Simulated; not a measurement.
# Si2Mo2MgC, PBEsol +U with spin-orbit coupling: a self-consistent calculation at fixed positions

Program: an electronic-structure code (development build), plane waves with its own PAW datasets. The cell is a known structure type with other elements put in, then strained and with its atoms displaced. It was generated, and needn't be a real material.

## Input

Lengths are in Å, energies in eV and positions fractional. Keys for the starting density, mixing and convergence are left out.

```yaml
crystal:
  lattice:
    - [4.085834, -0.014012, -0.007156]
    - [-0.014012, 3.99309, 0.056684]
    - [-0.009186, 0.072765, 4.935954]
  atoms:
    - { symbol: Si, position: [0.466655, 0.543861, 0.319054] }
    - { symbol: Si, position: [0.53188, 0.458355, 0.743028] }
    - { symbol: Mo, position: [0.964424, 0.558893, 0.994909], spin: 2, spin_axis: [-0.00186, 0.01474, 0.99989] }
    - { symbol: Mo, position: [0.506236, 0.946464, 0.00758], spin: 2, spin_axis: [-0.00186, 0.01474, 0.99989] }
    - { symbol: Mg, position: [0.038269, 0.997978, 0.479646] }
    - { symbol: C, position: [0.017362, 0.026094, 0.995093] }
kpoints:
  mp_grid: { grid: [5, 5, 4], shift: [0.5, 0.5, 0.5] }
magnetization:
  noncollinear: true
  spin_orbit: true
scf:
  occupations: { method: fermi_dirac }
hamiltonian:
  pseudopotentials: { kind: paw_fr }
  xc: pbesol
  hubbard:
    projectors: all-electron-ortho-atomic
    sites: [{ species: Mo, l: d, u_eff: 2.28 }]
basis:
  ecutwfc: 420
```

## Result

- Free energy: -13190.4945 eV per cell, -2198.4158 eV per atom (its zero depends on the PAW datasets)
- Energy extrapolated to zero smearing: -13190.4626 eV per cell
- Valence electrons: 50
- k-points at the start of the run: 100
- Spin: spinor wavefunctions, with every site's spin moment under 0.01 μB

Electrons near each atom are the smooth valence density's integral over a sphere (radii in Å: Si 1.40, Mo 1.40, Mg 1.40, C 1.06). The spheres may overlap, only waves up to 11 Å⁻¹ are summed, and the values aren't ionic charges.

| Atom | Electrons |
|---|---|
| Si 1 | 4.09 |
| Si 2 | 4.35 |
| Mo 3 | 13.68 |
| Mo 4 | 13.65 |
| Mg 5 | 8.97 |
| C 6 | 4.18 |

Eigenvalues of the Hubbard occupation matrices (spin and orbital together):

- Mo 3 4d: 0.47 0.47 0.52 0.52 0.55 0.55 0.57 0.57 0.70 0.70
- Mo 4 4d: 0.43 0.44 0.51 0.51 0.59 0.59 0.60 0.60 0.69 0.69

Long-wave Fourier components of the smooth valence density, as its integral over the cell times exp(-iG·r), in electrons:

| h k l | d, Å | Re | Im |
|---|---|---|---|
| 0 0 1 | 4.934 | 15.9 | -0.92 |
| 1 0 0 | 4.086 | 6.41 | 0.40 |
| 0 1 0 | 3.992 | 7.08 | 6.59 |
| 1 0 -1 | 3.152 | -3.33 | 4.04 |
| 0 1 1 | 3.148 | -3.35 | 3.47 |
| 1 0 1 | 3.142 | -4.88 | 3.40 |
| 0 1 -1 | 3.061 | -4.73 | 6.57 |
| 1 -1 0 | 2.865 | -2.34 | -3.07 |
| 1 1 0 | 2.845 | -3.52 | -3.36 |
| 1 -1 -1 | 2.503 | -16.1 | 0.96 |
| 1 1 1 | 2.485 | -17.0 | -0.56 |
| 0 0 2 | 2.467 | 19.5 | 1.92 |
| 1 -1 1 | 2.453 | -14.7 | -0.10 |
| 1 1 -1 | 2.446 | -16.0 | 0.65 |

This state isn't known to be the ground state.
